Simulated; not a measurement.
# HfCo2Sn, r2SCAN: a self-consistent calculation at fixed positions

Program: an electronic-structure code (development build), plane waves with its own PAW datasets. The cell is strained, with displaced atoms. It was generated, and needn't be a real material.

## Input

Lengths are in Å, energies in eV and positions fractional. Keys for the starting density, mixing and convergence are left out.

```yaml
crystal:
  lattice:
    - [0.034721, 3.108095, 3.128459]
    - [3.14893, 0.002888, 3.160292]
    - [3.143343, 3.134341, 0.008475]
  atoms:
    - { symbol: Hf, position: [0.978831, 0.008724, 0.013348] }
    - { symbol: Co, position: [0.231303, 0.248967, 0.259396] }
    - { symbol: Co, position: [0.773703, 0.724826, 0.741548] }
    - { symbol: Sn, position: [0.496382, 0.495245, 0.512931] }
kpoints:
  mp_grid: { grid: [5, 5, 5], shift: [0.0, 0.5, 0.5] }
magnetization:
  spin_polarized: false
scf:
  occupations: { method: fermi_dirac, width: 0.0889 }
  lower_state_search: "off"
hamiltonian:
  pseudopotentials: { kind: paw }
  xc: r2scan
basis:
  ecutwfc: 500
```

## Result

- Free energy: -32035.5432 eV per cell, -8008.8858 eV per atom (its zero depends on the PAW datasets)
- Energy extrapolated to zero smearing: -32035.4808 eV per cell
- Valence electrons: 74
- k-points at the start of the run: 63
- Spin: not polarised

Electrons near each atom are the smooth valence density's integral over a sphere (radii in Å: Hf 1.40, Co 1.39, Sn 1.40). The spheres may overlap, only waves up to 11 Å⁻¹ are summed, and the values aren't ionic charges.

| Atom | Electrons |
|---|---|
| Hf 1 | 24.08 |
| Co 2 | 16.89 |
| Co 3 | 16.90 |
| Sn 4 | 12.48 |

Long-wave Fourier components of the smooth valence density, as the integral over the cell of the density times exp(-iG·r), in electrons:

| h k l | d, Å | Re | Im |
|---|---|---|---|
| 1 1 1 | 3.631 | 9.94 | 0.15 |
| 0 1 0 | 3.627 | 7.85 | -1.53 |
| 0 0 1 | 3.618 | 8.37 | -0.86 |
| 1 0 0 | 3.578 | 13.4 | 2.30 |
| 1 1 0 | 3.140 | 0.48 | 0.12 |
| 0 1 1 | 3.128 | 0.56 | -4.98 |
| 1 0 1 | 3.120 | 0.46 | 0.87 |
| 1 2 1 | 2.231 | 40.2 | 2.23 |
| 0 1 -1 | 2.221 | 40.3 | 2.83 |
| 1 1 2 | 2.220 | 40.2 | -0.59 |
| 2 1 1 | 2.205 | 39.8 | 2.66 |
| 1 0 -1 | 2.202 | 39.3 | 3.23 |
| 1 -1 0 | 2.199 | 39.2 | 0.47 |
| 1 2 0 | 1.901 | 6.84 | -0.07 |

This state isn't known to be the ground state. Spin polarisation was switched off, and a magnetic state may lie much lower.
